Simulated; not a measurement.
# Yb2Ag4, HSE06: a self-consistent calculation at fixed positions

Program: an electronic-structure code (development build), plane waves with its own PAW datasets. The cell is a known structure type with other elements put in, at an estimated volume. It was generated, and needn't be a real material.

## Input

Lengths are in Å, energies in eV and positions fractional. Keys for the starting density, mixing and convergence are left out.

```yaml
crystal:
  lattice:
    - [0.0, 3.931875, 3.931875]
    - [3.931875, 0.0, 3.931875]
    - [3.931875, 3.931875, 0.0]
  atoms:
    - { symbol: Yb, position: [0.0, 0.0, 0.0] }
    - { symbol: Yb, position: [0.25, 0.25, 0.25] }
    - { symbol: Ag, position: [0.625, 0.625, 0.625] }
    - { symbol: Ag, position: [0.125, 0.625, 0.625] }
    - { symbol: Ag, position: [0.625, 0.625, 0.125] }
    - { symbol: Ag, position: [0.625, 0.125, 0.625] }
kpoints:
  mp_grid: { grid: [2, 2, 2], shift: [0, 0, 0] }
magnetization:
  spin_polarized: false
scf:
  occupations: { method: fermi_dirac, width: 0.0151 }
hamiltonian:
  pseudopotentials: { kind: paw }
  xc: hse06
basis:
  ecutwfc: 420
```

## Result

The hybrid ran on the mesh above. Its free energy and density were then corrected to a 4×4×4 mesh, by adding the change that a PBE run showed between the two meshes.

- Free energy: -57963.2725 eV per cell, -9660.5454 eV per atom (its zero depends on the PAW datasets)
- Valence electrons: 124
- Spin: not polarised

Electrons near each atom are the smooth valence density's integral over a sphere (radii in Å: Yb 1.40, Ag 1.40). The spheres may overlap, only waves up to 11 Å⁻¹ are summed, and the values aren't ionic charges.

| Atom | Electrons |
|---|---|
| Yb 1 | 22.12 |
| Yb 2 | 22.12 |
| Ag 3 | 18.23 |
| Ag 4 | 18.23 |
| Ag 5 | 18.23 |
| Ag 6 | 18.23 |

Long-wave Fourier components of the smooth valence density, as its integral over the cell times exp(-iG·r), in electrons:

| h k l | d, Å | Re | Im |
|---|---|---|---|
| 1 1 1 | 4.540 | -2.44 | -2.44 |
| 0 0 1 | 4.540 | -2.43 | 2.43 |
| 0 1 0 | 4.540 | -2.44 | 2.44 |
| 1 0 0 | 4.540 | -2.43 | 2.43 |
| 1 0 1 | 3.932 | 0.00 | 0.07 |
| 1 1 2 | 2.780 | 31.6 | 0.00 |
| 1 2 1 | 2.780 | 31.5 | 0.00 |
| 1 -1 0 | 2.780 | 31.6 | 0.00 |
| 2 1 1 | 2.780 | 31.6 | 0.00 |
| 0 1 -1 | 2.780 | 31.6 | 0.00 |
| 1 0 -1 | 2.780 | 31.7 | 0.00 |
| 0 1 2 | 2.371 | 28.6 | 28.6 |
| 0 2 1 | 2.371 | 28.6 | 28.6 |
| 1 0 2 | 2.371 | 28.6 | 28.6 |

This state isn't known to be the ground state.
